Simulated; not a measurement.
# BPrPd3BiRbF6, r2SCAN: a self-consistent calculation at fixed positions

Program: an electronic-structure code (development build), plane waves with its own PAW datasets. The cell is a stack of two films. It was generated, and needn't be a real material.

## Input

Lengths are in Å, energies in eV and positions fractional. Keys for the starting density, mixing and convergence are left out.

```yaml
crystal:
  lattice:
    - [4.653364, 0.000266, 0.001494]
    - [-0.288275, -4.635643, -0.001062]
    - [0.003093, 0.002014, 9.629389]
  atoms:
    - { symbol: B, position: [0.796624, 0.593222, 0.089364] }
    - { symbol: Pr, position: [0.286345, 0.117325, 0.263163] }
    - { symbol: Pd, position: [0.281844, 0.606863, 0.084814] }
    - { symbol: Pd, position: [0.772162, 0.595204, 0.266367] }
    - { symbol: Pd, position: [0.792509, 0.107125, 0.07642] }
    - { symbol: Bi, position: [0.281835, 0.098628, 0.896142] }
    - { symbol: Rb, position: [0.841168, 0.643963, 0.581616] }
    - { symbol: F, position: [0.0229, 0.227014, 0.779744] }
    - { symbol: F, position: [0.41327, 0.920793, 0.711057] }
    - { symbol: F, position: [0.027688, 0.811564, 0.972719] }
    - { symbol: F, position: [0.63721, 0.082286, 0.395061] }
    - { symbol: F, position: [0.255502, 0.404981, 0.431531] }
    - { symbol: F, position: [0.503175, 0.390282, 0.838479] }
kpoints:
  mp_grid: { grid: [4, 4, 2], shift: [0.0, 0.5, 0.5] }
magnetization:
  spin_polarized: false
scf:
  occupations: { method: fermi_dirac, width: 0.019 }
  lower_state_search: standard
hamiltonian:
  pseudopotentials: { kind: paw }
  xc: r2scan
basis:
  ecutwfc: 500
```

## Result

- Free energy: -48605.4140 eV per cell, -3738.8780 eV per atom (its zero depends on the PAW datasets)
- Energy extrapolated to zero smearing: -48605.4040 eV per cell
- Valence electrons: 136
- k-points at the start of the run: 16
- Spin: not polarised

Electrons near each atom are the smooth valence density's integral over a sphere (radii in Å: B 1.15, Pr 1.40, Pd 1.40, Bi 1.40, Rb 1.40, F 0.96). The spheres may overlap, only waves up to 11 Å⁻¹ are summed, and the values aren't ionic charges.

| Atom | Electrons |
|---|---|
| B 1 | 3.46 |
| Pr 2 | 10.64 |
| Pd 3 | 17.74 |
| Pd 4 | 17.65 |
| Pd 5 | 17.55 |
| Bi 6 | 14.37 |
| Rb 7 | 7.47 |
| F 8 | 6.91 |
| F 9 | 6.75 |
| F 10 | 7.02 |
| F 11 | 6.75 |
| F 12 | 6.74 |
| F 13 | 6.96 |

Long-wave Fourier components of the smooth valence density, as its integral over the cell times exp(-iG·r), in electrons:

| h k l | d, Å | Re | Im |
|---|---|---|---|
| 0 0 1 | 9.629 | 31.8 | -21.2 |
| 0 0 2 | 4.815 | -3.37 | 0.26 |
| 1 0 0 | 4.644 | -1.14 | -4.24 |
| 0 1 0 | 4.636 | 1.63 | -6.22 |
| 1 0 1 | 4.184 | 19.9 | -11.0 |
| 1 0 -1 | 4.182 | -9.14 | -8.36 |
| 0 1 -1 | 4.178 | 1.26 | -13.1 |
| 0 1 1 | 4.176 | 15.5 | 10.6 |
| 1 -1 0 | 3.388 | 2.84 | -5.28 |
| 1 0 2 | 3.344 | 16.9 | -12.3 |
| 1 0 -2 | 3.342 | -2.58 | 2.37 |
| 0 1 -2 | 3.340 | -15.4 | -1.59 |
| 0 1 2 | 3.339 | 21.7 | 9.44 |
| 0 0 3 | 3.210 | 3.36 | -12.2 |

This state isn't known to be the ground state.
